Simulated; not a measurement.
# Cm4As4, PBE: a self-consistent calculation at fixed positions

Program: an electronic-structure code (development build), plane waves with its own PAW datasets. The cell is strained, with displaced atoms. It was generated, and needn't be a real material.

## Input

Lengths are in Å, energies in eV and positions fractional. Keys for the starting density, mixing and convergence are left out.

```yaml
crystal:
  lattice:
    - [-2.95081, 5.901089, 2.95082]
    - [2.949562, -2.949961, 5.899225]
    - [2.950893, 2.950727, -0.000282]
  atoms:
    - { symbol: Cm, position: [0.24334, 0.367717, 0.83515] }
    - { symbol: Cm, position: [0.280455, 0.9296, 0.434892] }
    - { symbol: Cm, position: [0.747727, 0.144718, 0.654791] }
    - { symbol: Cm, position: [0.718355, 0.606289, 0.118607] }
    - { symbol: As, position: [0.975425, 0.043068, 0.998623] }
    - { symbol: As, position: [0.963027, 0.499247, 0.466728] }
    - { symbol: As, position: [0.541228, 0.747499, 0.791379] }
    - { symbol: As, position: [0.513952, 0.222588, 0.308943] }
kpoints:
  mp_grid: { grid: [3, 3, 5], shift: [0.5, 0.0, 0.0] }
magnetization:
  spin_polarized: false
scf:
  occupations: { method: fermi_dirac }
  lower_state_search: "off"
hamiltonian:
  pseudopotentials: { kind: paw }
  xc: pbe
basis:
  ecutwfc: 420
```

## Result

- Free energy: -84191.0744 eV per cell, -10523.8843 eV per atom (its zero depends on the PAW datasets)
- Energy extrapolated to zero smearing: -84189.7789 eV per cell
- Valence electrons: 132
- k-points at the start of the run: 23
- Spin: not polarised

Electrons near each atom are the smooth valence density's integral over a sphere (radii in Å: Cm 1.40, As 1.40). The spheres may overlap, only waves up to 11 Å⁻¹ are summed, and the values aren't ionic charges.

| Atom | Electrons |
|---|---|
| Cm 1 | 15.46 |
| Cm 2 | 15.54 |
| Cm 3 | 15.61 |
| Cm 4 | 15.60 |
| As 5 | 14.21 |
| As 6 | 14.14 |
| As 7 | 14.28 |
| As 8 | 14.53 |

Long-wave Fourier components of the smooth valence density, as its integral over the cell times exp(-iG·r), in electrons:

| h k l | d, Å | Re | Im |
|---|---|---|---|
| 0 1 0 | 7.115 | 2.60 | -11.2 |
| 1 0 0 | 6.814 | -5.64 | 10.1 |
| 1 -1 0 | 5.415 | 0.55 | 0.29 |
| 1 1 0 | 4.542 | -6.39 | -12.0 |
| 0 0 1 | 3.990 | -3.90 | 5.54 |
| 1 0 1 | 3.990 | 4.81 | 6.81 |
| 1 -1 1 | 3.558 | 2.22 | 21.4 |
| 0 1 1 | 3.558 | -2.55 | 7.07 |
| 0 2 0 | 3.557 | 5.00 | -11.9 |
| 2 0 0 | 3.407 | -1.12 | -0.45 |
| 0 1 -1 | 3.407 | -2.01 | 3.78 |
| 1 1 1 | 3.407 | 3.52 | -0.48 |
| 1 -2 0 | 3.406 | -2.13 | -5.37 |
| 2 -1 0 | 3.305 | -3.01 | 3.31 |

This state isn't known to be the ground state.
